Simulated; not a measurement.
# O6Ba2MoCo, r2SCAN: a self-consistent calculation at fixed positions

Program: an electronic-structure code (development build), plane waves with its own PAW datasets. The cell matches entry 4031513 of the Crystallography Open Database, at 0.992 times its volume per atom.

## Input

Lengths are in Å, energies in eV and positions fractional. Keys for the starting density, mixing and convergence are left out.

```yaml
crystal:
  lattice:
    - [0.0, 4.03198609, 4.03198609]
    - [4.03198609, 0.0, 4.03198609]
    - [4.03198609, 4.03198609, 0.0]
  atoms:
    - { symbol: O, position: [0.7386, 0.2614, 0.2614] }
    - { symbol: O, position: [0.2614, 0.7386, 0.2614] }
    - { symbol: O, position: [0.2614, 0.7386, 0.7386] }
    - { symbol: O, position: [0.7386, 0.2614, 0.7386] }
    - { symbol: O, position: [0.2614, 0.2614, 0.7386] }
    - { symbol: O, position: [0.7386, 0.7386, 0.2614] }
    - { symbol: Ba, position: [0.25, 0.25, 0.25] }
    - { symbol: Ba, position: [0.75, 0.75, 0.75] }
    - { symbol: Mo, position: [0.5, 0.5, 0.5] }
    - { symbol: Co, position: [0.0, 0.0, 0.0] }
kpoints:
  mp_grid: { grid: [4, 4, 4], shift: [0.0, 0.0, 0.0] }
magnetization:
  spin_polarized: false
scf:
  occupations: { method: cold, width: 0.0425 }
  lower_state_search: "off"
hamiltonian:
  pseudopotentials: { kind: paw }
  xc: r2scan
basis:
  ecutwfc: 500
```

## Result

- Free energy: -25447.6737 eV per cell, -2544.7674 eV per atom (its zero depends on the PAW datasets)
- Energy extrapolated to zero smearing: -25447.6739 eV per cell
- Valence electrons: 87
- k-points at the start of the run: 8
- Spin: not polarised

Electrons near each atom are the smooth valence density's integral over a sphere (radii in Å: O 0.95, Ba 1.40, Mo 1.40, Co 1.39). The spheres may overlap, only waves up to 11 Å⁻¹ are summed, and the values aren't ionic charges.

| Atom | Electrons |
|---|---|
| O 1 | 5.74 |
| O 2 | 5.74 |
| O 3 | 5.74 |
| O 4 | 5.74 |
| O 5 | 5.74 |
| O 6 | 5.74 |
| Ba 7 | 7.38 |
| Ba 8 | 7.38 |
| Mo 9 | 13.68 |
| Co 10 | 16.49 |

Long-wave Fourier components of the smooth valence density, as its integral over the cell times exp(-iG·r), in electrons:

| h k l | d, Å | Re | Im |
|---|---|---|---|
| 0 0 1 | 4.656 | 1.98 | 0.00 |
| 0 1 0 | 4.656 | 1.98 | 0.00 |
| 1 0 0 | 4.656 | 1.98 | 0.00 |
| 1 1 1 | 4.656 | 1.98 | 0.00 |
| 0 1 1 | 4.032 | 23.5 | 0.00 |
| 1 0 1 | 4.032 | 23.5 | 0.00 |
| 1 1 0 | 4.032 | 23.5 | 0.00 |
| 0 1 -1 | 2.851 | 16.9 | 0.00 |
| 1 0 -1 | 2.851 | 16.9 | 0.00 |
| 1 1 2 | 2.851 | 16.9 | 0.00 |
| 1 2 1 | 2.851 | 16.9 | 0.00 |
| 1 -1 0 | 2.851 | 16.9 | 0.00 |
| 2 1 1 | 2.851 | 16.9 | 0.00 |
| 0 1 2 | 2.431 | 5.82 | 0.00 |

This state isn't known to be the ground state.
